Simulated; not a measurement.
# Bi2Ba2Se8B2, r2SCAN: a self-consistent calculation at fixed positions

Program: an electronic-structure code (development build), plane waves with its own PAW datasets. The cell is a known structure type with other elements put in, at an estimated volume. It was generated, and needn't be a real material.

## Input

Lengths are in Å, energies in eV and positions fractional. Keys for the starting density, mixing and convergence are left out.

```yaml
crystal:
  lattice:
    - [0.0, 6.463041, 0.0]
    - [7.755297, -3.23152, 0.0]
    - [1.573401, 0.0, -7.662269]
  atoms:
    - { symbol: Bi, position: [0.4535, 0.907, 0.2573] }
    - { symbol: Bi, position: [0.5465, 0.093, 0.7427] }
    - { symbol: Ba, position: [0.81908, 0.63816, 0.69226] }
    - { symbol: Ba, position: [0.18092, 0.36184, 0.30774] }
    - { symbol: Se, position: [0.3411, 0.6822, 0.5497] }
    - { symbol: Se, position: [0.6589, 0.3178, 0.4503] }
    - { symbol: Se, position: [0.9657, 0.9314, 0.3195] }
    - { symbol: Se, position: [0.0343, 0.0686, 0.6805] }
    - { symbol: Se, position: [0.61098, 0.71916, 0.0688] }
    - { symbol: Se, position: [0.89182, 0.28084, 0.9312] }
    - { symbol: Se, position: [0.38902, 0.28084, 0.9312] }
    - { symbol: Se, position: [0.10818, 0.71916, 0.0688] }
    - { symbol: B, position: [0.8969, 0.7938, 0.1556] }
    - { symbol: B, position: [0.1031, 0.2062, 0.8444] }
kpoints:
  mp_grid: { grid: [3, 3, 3], shift: [0.0, 0.5, 0.5] }
magnetization:
  spin_polarized: false
scf:
  occupations: { method: fermi_dirac }
  lower_state_search: "off"
hamiltonian:
  pseudopotentials: { kind: paw }
  xc: r2scan
basis:
  ecutwfc: 500
```

## Result

- Free energy: -80901.6176 eV per cell, -5778.6870 eV per atom (its zero depends on the PAW datasets)
- Energy extrapolated to zero smearing: -80901.6176 eV per cell
- Valence electrons: 184
- k-points at the start of the run: 10
- Spin: not polarised

Electrons near each atom are the smooth valence density's integral over a sphere (radii in Å: Bi 1.40, Ba 1.40, Se 1.40, B 1.15). The spheres may overlap, only waves up to 11 Å⁻¹ are summed, and the values aren't ionic charges.

| Atom | Electrons |
|---|---|
| Bi 1 | 12.70 |
| Bi 2 | 12.70 |
| Ba 3 | 7.30 |
| Ba 4 | 7.30 |
| Se 5 | 15.05 |
| Se 6 | 15.05 |
| Se 7 | 15.35 |
| Se 8 | 15.35 |
| Se 9 | 15.31 |
| Se 10 | 15.31 |
| Se 11 | 15.31 |
| Se 12 | 15.31 |
| B 13 | 3.40 |
| B 14 | 3.40 |

Long-wave Fourier components of the smooth valence density, as its integral over the cell times exp(-iG·r), in electrons:

| h k l | d, Å | Re | Im |
|---|---|---|---|
| 0 0 1 | 7.662 | 9.00 | 0.00 |
| 0 1 0 | 7.597 | 16.3 | 0.00 |
| 0 1 1 | 6.036 | 27.0 | 0.00 |
| 1 -1 0 | 5.947 | -0.90 | 0.00 |
| 1 0 0 | 5.947 | -0.90 | 0.00 |
| 0 1 -1 | 4.922 | -38.7 | 0.00 |
| 1 0 1 | 4.888 | 1.82 | 0.00 |
| 1 -1 -1 | 4.888 | 1.82 | 0.00 |
| 1 0 -1 | 4.529 | 5.89 | 0.00 |
| 1 -1 1 | 4.529 | 5.89 | 0.00 |
| 1 1 0 | 3.986 | 21.2 | 0.00 |
| 1 -2 0 | 3.986 | 21.2 | 0.00 |
| 0 0 2 | 3.831 | 8.67 | 0.00 |
| 0 2 0 | 3.798 | -43.3 | 0.00 |

This state isn't known to be the ground state.
